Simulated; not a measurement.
# Cl8Th2, Hartree-Fock: a self-consistent calculation at fixed positions

Program: an electronic-structure code (development build), plane waves with its own PAW datasets. The cell is strained, with displaced atoms. It was generated, and needn't be a real material.

## Input

Lengths are in Å, energies in eV and positions fractional. Keys for the starting density, mixing and convergence are left out.

```yaml
crystal:
  lattice:
    - [-4.239237, 4.290521, 3.794247]
    - [4.125734, -4.215013, 3.579384]
    - [4.371418, 4.347193, -3.708412]
  atoms:
    - { symbol: Cl, position: [0.360021, 0.808375, 0.555376] }
    - { symbol: Cl, position: [0.802342, 0.759303, 0.444191] }
    - { symbol: Cl, position: [0.753801, 0.830485, 0.960008] }
    - { symbol: Cl, position: [0.850682, 0.345718, 0.077765] }
    - { symbol: Cl, position: [0.618807, 0.196397, 0.427711] }
    - { symbol: Cl, position: [0.200106, 0.609413, 0.896939] }
    - { symbol: Cl, position: [0.286455, 0.179489, 0.002876] }
    - { symbol: Cl, position: [0.174282, 0.211454, 0.504343] }
    - { symbol: Th, position: [0.893812, 0.152937, 0.732818] }
    - { symbol: Th, position: [0.108269, 0.857232, 0.256974] }
kpoints:
  mp_grid: { grid: [2, 2, 2], shift: [0, 0, 0] }
magnetization:
  spin_polarized: false
scf:
  occupations: { method: fermi_dirac }
hamiltonian:
  pseudopotentials: { kind: paw }
  xc: hf
basis:
  ecutwfc: 420
```

## Result

The hybrid ran on the mesh above. Its free energy and density were then corrected to a 3×4×3 mesh, by adding the change that a PBE run showed between the two meshes.

- Free energy: -34696.8896 eV per cell, -3469.6890 eV per atom (its zero depends on the PAW datasets)
- Valence electrons: 80
- k-points at the start of the run: 8
- Spin: not polarised

Electrons near each atom are the smooth valence density's integral over a sphere (radii in Å: Cl 1.28, Th 1.40). The spheres may overlap, only waves up to 11 Å⁻¹ are summed, and the values aren't ionic charges.

| Atom | Electrons |
|---|---|
| Cl 1 | 6.37 |
| Cl 2 | 6.42 |
| Cl 3 | 6.34 |
| Cl 4 | 6.39 |
| Cl 5 | 6.36 |
| Cl 6 | 6.38 |
| Cl 7 | 6.29 |
| Cl 8 | 6.53 |
| Th 9 | 8.28 |
| Th 10 | 8.35 |

Long-wave Fourier components of the smooth valence density, as its integral over the cell times exp(-iG·r), in electrons:

| h k l | d, Å | Re | Im |
|---|---|---|---|
| 0 0 1 | 6.151 | -1.92 | -0.32 |
| 1 -1 0 | 5.961 | -0.86 | 1.29 |
| 1 0 0 | 5.664 | 13.0 | -1.03 |
| 1 0 -1 | 5.653 | 5.85 | 0.37 |
| 0 1 -1 | 5.548 | -11.9 | -0.11 |
| 0 1 0 | 5.482 | 12.6 | -1.48 |
| 1 -1 1 | 4.317 | -16.9 | 1.11 |
| 1 -1 -1 | 4.245 | 16.0 | 2.55 |
| 1 1 -1 | 3.685 | -4.25 | 1.74 |
| 1 0 1 | 3.452 | 4.88 | -0.18 |
| 1 0 -2 | 3.445 | -5.78 | 0.20 |
| 0 1 -2 | 3.439 | 4.88 | -1.72 |
| 2 -1 0 | 3.423 | 0.00 | 3.23 |
| 2 -1 -1 | 3.402 | -5.88 | -0.02 |

This state isn't known to be the ground state.
